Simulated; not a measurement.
# Ca2B4Rh4, a composed functional: a self-consistent calculation at fixed positions

Program: an electronic-structure code (development build), plane waves with its own PAW datasets. The cell matches entry 7209444 of the Crystallography Open Database, at 0.983 times its volume per atom.

## Input

Lengths are in Å, energies in eV and positions fractional. Keys for the starting density, mixing and convergence are left out.

```yaml
crystal:
  lattice:
    - [0.0, 4.59355125, 2.89930638]
    - [5.27264119, 0.0, 2.89930638]
    - [5.27264119, 4.59355125, 0.0]
  atoms:
    - { symbol: Ca, position: [0.0, 0.0, 0.0] }
    - { symbol: Ca, position: [0.25, 0.25, 0.25] }
    - { symbol: B, position: [0.3245, 0.6755, 0.3245] }
    - { symbol: B, position: [0.6755, 0.3245, 0.6755] }
    - { symbol: B, position: [0.9255, 0.5745, 0.9255] }
    - { symbol: B, position: [0.5745, 0.9255, 0.5745] }
    - { symbol: Rh, position: [0.6293, 0.3707, 0.3707] }
    - { symbol: Rh, position: [0.3707, 0.6293, 0.6293] }
    - { symbol: Rh, position: [0.6207, 0.8793, 0.8793] }
    - { symbol: Rh, position: [0.8793, 0.6207, 0.6207] }
kpoints:
  mp_grid: { grid: [4, 4, 4], shift: [0.0, 0.5, 0.5] }
magnetization:
  spin_polarized: false
scf:
  occupations: { method: fermi_dirac }
  lower_state_search: "off"
hamiltonian:
  pseudopotentials: { kind: paw }
  xc: { exchange: r2scan, correlation: pbe }
basis:
  ecutwfc: 500
```

## Result

- Free energy: -29935.2048 eV per cell, -2993.5205 eV per atom (its zero depends on the PAW datasets)
- Energy extrapolated to zero smearing: -29935.1828 eV per cell
- Valence electrons: 100
- k-points at the start of the run: 15
- Spin: not polarised

Electrons near each atom are the smooth valence density's integral over a sphere (radii in Å: Ca 1.40, B 1.15, Rh 1.40). The spheres may overlap, only waves up to 11 Å⁻¹ are summed, and the values aren't ionic charges.

| Atom | Electrons |
|---|---|
| Ca 1 | 8.45 |
| Ca 2 | 8.45 |
| B 3 | 3.13 |
| B 4 | 3.13 |
| B 5 | 3.13 |
| B 6 | 3.13 |
| Rh 7 | 16.86 |
| Rh 8 | 16.86 |
| Rh 9 | 16.86 |
| Rh 10 | 16.86 |

Long-wave Fourier components of the smooth valence density, as its integral over the cell times exp(-iG·r), in electrons:

| h k l | d, Å | Re | Im |
|---|---|---|---|
| 0 0 1 | 4.446 | -13.4 | 13.4 |
| 0 1 0 | 4.446 | -13.4 | 13.4 |
| 1 0 0 | 4.446 | -13.4 | 13.4 |
| 1 1 1 | 4.446 | -13.4 | -13.4 |
| 1 1 2 | 3.463 | 5.76 | 0.00 |
| 1 -1 0 | 3.463 | 5.76 | 0.00 |
| 0 1 2 | 2.857 | 19.9 | 19.9 |
| 0 2 1 | 2.857 | 19.9 | 19.9 |
| 1 2 2 | 2.857 | 19.9 | -19.9 |
| 1 -1 -1 | 2.857 | 19.9 | 19.9 |
| 0 2 2 | 2.636 | -23.3 | 0.00 |
| 1 0 2 | 2.623 | -5.95 | -5.95 |
| 1 -1 1 | 2.623 | -5.95 | 5.95 |
| 2 0 1 | 2.623 | -5.95 | -5.95 |

This state isn't known to be the ground state.
